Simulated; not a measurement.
# Mg8Sb7Ca4, r2SCAN: a self-consistent calculation at fixed positions

Program: an electronic-structure code (development build), plane waves with its own PAW datasets. The cell is a crystal's, with a point defect. It was generated, and needn't be a real material.

## Input

Lengths are in Å, energies in eV and positions fractional. Keys for the starting density, mixing and convergence are left out.

```yaml
crystal:
  lattice:
    - [6.933866, 3.986924, 0.046617]
    - [-4.641232, 8.006159, 0.023692]
    - [0.028963, 0.03951, 7.697813]
  atoms:
    - { symbol: Mg, position: [0.173378, 0.282586, 0.618583] }
    - { symbol: Mg, position: [0.156596, 0.746949, 0.60749] }
    - { symbol: Mg, position: [0.664879, 0.992345, 0.652697] }
    - { symbol: Mg, position: [0.664244, 0.493373, 0.628756] }
    - { symbol: Mg, position: [0.346799, 0.505165, 0.37365] }
    - { symbol: Mg, position: [0.319021, 0.982767, 0.381387] }
    - { symbol: Mg, position: [0.819795, 0.235563, 0.365287] }
    - { symbol: Mg, position: [0.839512, 0.748326, 0.38848] }
    - { symbol: Sb, position: [0.162445, 0.2533, 0.247477] }
    - { symbol: Sb, position: [0.147959, 0.741642, 0.23849] }
    - { symbol: Sb, position: [0.666618, 0.006019, 0.255172] }
    - { symbol: Sb, position: [0.6534, 0.49524, 0.267484] }
    - { symbol: Sb, position: [0.33834, 0.501522, 0.761962] }
    - { symbol: Sb, position: [0.324757, 0.006131, 0.74653] }
    - { symbol: Sb, position: [0.823941, 0.270895, 0.733101] }
    - { symbol: Ca, position: [0.00517, 0.980222, 0.011335] }
    - { symbol: Ca, position: [0.00575, 0.488842, 0.99635] }
    - { symbol: Ca, position: [0.483937, 0.255122, 0.98672] }
    - { symbol: Ca, position: [0.488939, 0.752187, 0.981364] }
kpoints:
  mp_grid: { grid: [3, 2, 3], shift: [0.0, 0.5, 0.5] }
magnetization:
  spin_polarized: false
scf:
  occupations: { method: fermi_dirac }
  lower_state_search: "off"
hamiltonian:
  pseudopotentials: { kind: paw }
  xc: r2scan
basis:
  ecutwfc: 500
```

## Result

- Free energy: -68204.4731 eV per cell, -3589.7091 eV per atom (its zero depends on the PAW datasets)
- Energy extrapolated to zero smearing: -68204.3818 eV per cell
- Valence electrons: 225
- k-points at the start of the run: 9
- Spin: not polarised

Electrons near each atom are the smooth valence density's integral over a sphere (radii in Å: Mg 1.40, Sb 1.40, Ca 1.40). The spheres may overlap, only waves up to 11 Å⁻¹ are summed, and the values aren't ionic charges.

| Atom | Electrons |
|---|---|
| Mg 1 | 8.90 |
| Mg 2 | 8.83 |
| Mg 3 | 8.78 |
| Mg 4 | 8.98 |
| Mg 5 | 8.96 |
| Mg 6 | 8.85 |
| Mg 7 | 8.97 |
| Mg 8 | 8.85 |
| Sb 9 | 13.28 |
| Sb 10 | 13.33 |
| Sb 11 | 13.28 |
| Sb 12 | 13.32 |
| Sb 13 | 13.35 |
| Sb 14 | 13.28 |
| Sb 15 | 13.31 |
| Ca 16 | 8.32 |
| Ca 17 | 8.34 |
| Ca 18 | 8.34 |
| Ca 19 | 8.31 |

Long-wave Fourier components of the smooth valence density, as the integral over the cell of the density times exp(-iG·r), in electrons:

| h k l | d, Å | Re | Im |
|---|---|---|---|
| 0 1 0 | 9.254 | -4.49 | -13.3 |
| 1 0 0 | 7.998 | -6.95 | -13.1 |
| 0 0 1 | 7.697 | -18.6 | -11.8 |
| 1 -1 0 | 6.062 | -10.8 | 3.51 |
| 1 1 0 | 6.040 | 13.6 | -1.44 |
| 0 1 1 | 5.933 | 13.6 | -2.04 |
| 0 1 -1 | 5.903 | -10.7 | 2.39 |
| 1 0 1 | 5.579 | 9.50 | -14.6 |
| 1 0 -1 | 5.514 | -9.83 | 5.86 |
| 1 1 1 | 4.780 | 6.04 | 6.46 |
| 1 -1 1 | 4.775 | -4.10 | -8.64 |
| 1 -1 -1 | 4.750 | 5.26 | 13.0 |
| 1 1 -1 | 4.724 | -9.85 | -2.95 |
| 0 2 0 | 4.627 | 12.4 | 8.67 |

This state isn't known to be the ground state.
